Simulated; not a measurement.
# F6BaIn, r2SCAN: a self-consistent calculation at fixed positions

Program: an electronic-structure code (development build), plane waves with its own PAW datasets. The cell is a known structure type with other elements put in, then strained and with its atoms displaced. It was generated, and needn't be a real material.

## Input

Lengths are in Å, energies in eV and positions fractional. Keys for the starting density, mixing and convergence are left out.

```yaml
crystal:
  lattice:
    - [5.015444, 0.01102, -0.027018]
    - [-0.585514, 4.934397, 0.054993]
    - [-0.624513, -0.616206, 4.935578]
  atoms:
    - { symbol: F, position: [0.273829, 0.257807, 0.824291] }
    - { symbol: F, position: [0.81445, 0.26809, 0.228718] }
    - { symbol: F, position: [0.300133, 0.81068, 0.267608] }
    - { symbol: F, position: [0.748388, 0.764283, 0.146195] }
    - { symbol: F, position: [0.66138, 0.146957, 0.740132] }
    - { symbol: F, position: [0.118223, 0.665971, 0.733317] }
    - { symbol: Ba, position: [0.483492, 0.525594, 0.467835] }
    - { symbol: In, position: [0.986262, 0.961936, 0.007312] }
kpoints:
  mp_grid: { grid: [4, 4, 4], shift: [0.5, 0.5, 0.0] }
magnetization:
  spin_polarized: false
scf:
  occupations: { method: fermi_dirac }
  lower_state_search: "off"
hamiltonian:
  pseudopotentials: { kind: paw }
  xc: r2scan
basis:
  ecutwfc: 500
```

## Result

- Free energy: -16436.6819 eV per cell, -2054.5852 eV per atom (its zero depends on the PAW datasets)
- Energy extrapolated to zero smearing: -16436.5851 eV per cell
- Valence electrons: 65
- k-points at the start of the run: 32
- Spin: not polarised

Electrons near each atom are the smooth valence density's integral over a sphere (radii in Å: F 0.96, Ba 1.40, In 1.40). The spheres may overlap, only waves up to 11 Å⁻¹ are summed, and the values aren't ionic charges.

| Atom | Electrons |
|---|---|
| F 1 | 6.58 |
| F 2 | 6.68 |
| F 3 | 6.81 |
| F 4 | 6.91 |
| F 5 | 6.59 |
| F 6 | 6.68 |
| Ba 7 | 7.56 |
| In 8 | 12.04 |

Long-wave Fourier components of the smooth valence density, as its integral over the cell times exp(-iG·r), in electrons:

| h k l | d, Å | Re | Im |
|---|---|---|---|
| 0 0 1 | 4.938 | 9.66 | -1.13 |
| 1 0 0 | 4.931 | 4.52 | 1.25 |
| 0 1 0 | 4.904 | 5.98 | 3.43 |
| 1 0 -1 | 3.769 | 4.34 | 3.16 |
| 1 -1 0 | 3.728 | 1.46 | 0.00 |
| 0 1 -1 | 3.695 | 3.30 | 1.74 |
| 0 1 1 | 3.298 | 20.9 | -0.52 |
| 1 1 0 | 3.271 | 13.0 | 8.29 |
| 1 0 1 | 3.264 | 20.1 | 3.94 |
| 1 -1 -1 | 3.007 | 7.29 | -1.04 |
| 1 1 -1 | 2.970 | 14.9 | 9.63 |
| 1 -1 1 | 2.944 | 14.0 | -1.92 |
| 1 1 1 | 2.535 | -16.9 | -4.20 |
| 0 0 2 | 2.469 | -14.7 | -2.42 |

This state isn't known to be the ground state.
